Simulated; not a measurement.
# Fe4As4, PBE: a self-consistent calculation at fixed positions

Program: an electronic-structure code (development build), plane waves with its own PAW datasets. The cell is disordered. It was generated, and needn't be a real material.

## Input

Lengths are in Å, energies in eV and positions fractional. Keys for the starting density, mixing and convergence are left out.

```yaml
crystal:
  lattice:
    - [6.022412, -0.398149, 0.457075]
    - [-0.598372, 4.231506, 0.07466]
    - [-0.1088, 0.862632, 4.408943]
  atoms:
    - { symbol: Fe, position: [0.75333, 0.281731, 0.729264] }
    - { symbol: Fe, position: [0.464917, 0.345369, 0.370127] }
    - { symbol: Fe, position: [0.103443, 0.645028, 0.048095] }
    - { symbol: Fe, position: [0.343497, 0.274637, 0.900619] }
    - { symbol: As, position: [0.073817, 0.116804, 0.567917] }
    - { symbol: As, position: [0.80111, 0.169463, 0.235415] }
    - { symbol: As, position: [0.255342, 0.714177, 0.523982] }
    - { symbol: As, position: [0.625723, 0.759034, 0.636777] }
kpoints:
  mp_grid: { grid: [3, 5, 4], shift: [0.5, 0.0, 0.0] }
magnetization:
  spin_polarized: false
scf:
  occupations: { method: fermi_dirac }
  lower_state_search: "off"
hamiltonian:
  pseudopotentials: { kind: paw }
  xc: pbe
basis:
  ecutwfc: 420
```

## Result

- Free energy: -37339.5570 eV per cell, -4667.4446 eV per atom (its zero depends on the PAW datasets)
- Energy extrapolated to zero smearing: -37339.3649 eV per cell
- Valence electrons: 124
- k-points at the start of the run: 31
- Spin: not polarised

Electrons near each atom are the smooth valence density's integral over a sphere (radii in Å: Fe 1.40, As 1.40). The spheres may overlap, only waves up to 11 Å⁻¹ are summed, and the values aren't ionic charges.

| Atom | Electrons |
|---|---|
| Fe 1 | 16.40 |
| Fe 2 | 16.22 |
| Fe 3 | 15.76 |
| Fe 4 | 16.09 |
| As 5 | 14.79 |
| As 6 | 14.74 |
| As 7 | 14.80 |
| As 8 | 14.74 |

Long-wave Fourier components of the smooth valence density, as its integral over the cell times exp(-iG·r), in electrons:

| h k l | d, Å | Re | Im |
|---|---|---|---|
| 1 0 0 | 5.906 | -4.13 | -6.68 |
| 0 0 1 | 4.378 | -17.0 | 11.4 |
| 0 1 0 | 4.080 | -7.68 | -21.5 |
| 1 -1 0 | 3.758 | -4.15 | 3.13 |
| 1 0 1 | 3.667 | 6.69 | -7.46 |
| 0 1 1 | 3.385 | -10.1 | -1.85 |
| 1 0 -1 | 3.384 | 11.1 | -0.98 |
| 1 -1 -1 | 3.093 | -9.32 | -17.0 |
| 1 1 0 | 3.062 | 23.0 | 15.3 |
| 2 0 0 | 2.953 | -14.5 | -6.40 |
| 1 1 1 | 2.801 | 0.91 | 11.5 |
| 0 1 -1 | 2.700 | -6.20 | -4.86 |
| 2 -1 0 | 2.683 | -32.5 | -3.83 |
| 1 -1 1 | 2.659 | -11.3 | -3.36 |

This state isn't known to be the ground state.
